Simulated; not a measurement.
# Sb2Na2Ti2O, PBE: a self-consistent calculation at fixed positions

Program: an electronic-structure code (development build), plane waves with its own PAW datasets. The cell is strained, with displaced atoms. It was generated, and needn't be a real material.

## Input

Lengths are in Å, energies in eV and positions fractional. Keys for the starting density, mixing and convergence are left out.

```yaml
crystal:
  lattice:
    - [-0.008711, 4.056326, -0.005845]
    - [4.042374, -0.008711, 0.002762]
    - [2.011324, 2.03546, -8.094428]
  atoms:
    - { symbol: Sb, position: [0.144449, 0.130751, 0.752618] }
    - { symbol: Sb, position: [0.851383, 0.87439, 0.265957] }
    - { symbol: Na, position: [0.350173, 0.275805, 0.356064] }
    - { symbol: Na, position: [0.737545, 0.658762, 0.647465] }
    - { symbol: Ti, position: [0.469778, 0.983182, 0.986992] }
    - { symbol: Ti, position: [0.029025, 0.448147, 0.990109] }
    - { symbol: O, position: [0.467882, 0.531998, 0.008797] }
kpoints:
  mp_grid: { grid: [5, 5, 3], shift: [0.5, 0.0, 0.5] }
magnetization:
  spin_polarized: false
scf:
  occupations: { method: fermi_dirac }
  lower_state_search: "off"
hamiltonian:
  pseudopotentials: { kind: paw }
  xc: pbe
basis:
  ecutwfc: 420
```

## Result

- Free energy: -21512.1266 eV per cell, -3073.1609 eV per atom (its zero depends on the PAW datasets)
- Energy extrapolated to zero smearing: -21512.0654 eV per cell
- Valence electrons: 78
- k-points at the start of the run: 38
- Spin: not polarised

Electrons near each atom are the smooth valence density's integral over a sphere (radii in Å: Sb 1.40, Na 1.40, Ti 1.40, O 0.95). The spheres may overlap, only waves up to 11 Å⁻¹ are summed, and the values aren't ionic charges.

| Atom | Electrons |
|---|---|
| Sb 1 | 13.42 |
| Sb 2 | 13.25 |
| Na 3 | 8.43 |
| Na 4 | 8.41 |
| Ti 5 | 11.56 |
| Ti 6 | 11.39 |
| O 7 | 5.82 |

Long-wave Fourier components of the smooth valence density, as its integral over the cell times exp(-iG·r), in electrons:

| h k l | d, Å | Re | Im |
|---|---|---|---|
| 0 0 1 | 8.093 | 16.3 | 1.43 |
| 0 0 2 | 4.046 | -3.03 | 4.65 |
| 1 0 1 | 3.937 | 4.53 | -2.72 |
| 1 0 0 | 3.932 | 3.36 | -2.77 |
| 0 1 0 | 3.923 | 5.40 | -2.26 |
| 0 1 1 | 3.921 | 3.14 | -3.02 |
| 1 0 2 | 3.247 | -3.70 | -6.30 |
| 1 0 -1 | 3.238 | -7.54 | -8.54 |
| 0 1 -1 | 3.237 | -5.63 | 1.02 |
| 0 1 2 | 3.233 | -4.55 | 4.49 |
| 1 -1 0 | 2.869 | 19.4 | -0.95 |
| 1 1 1 | 2.857 | 20.6 | -6.41 |
| 1 -1 1 | 2.707 | -14.2 | 6.80 |
| 1 -1 -1 | 2.702 | -18.1 | 8.79 |

This state isn't known to be the ground state.
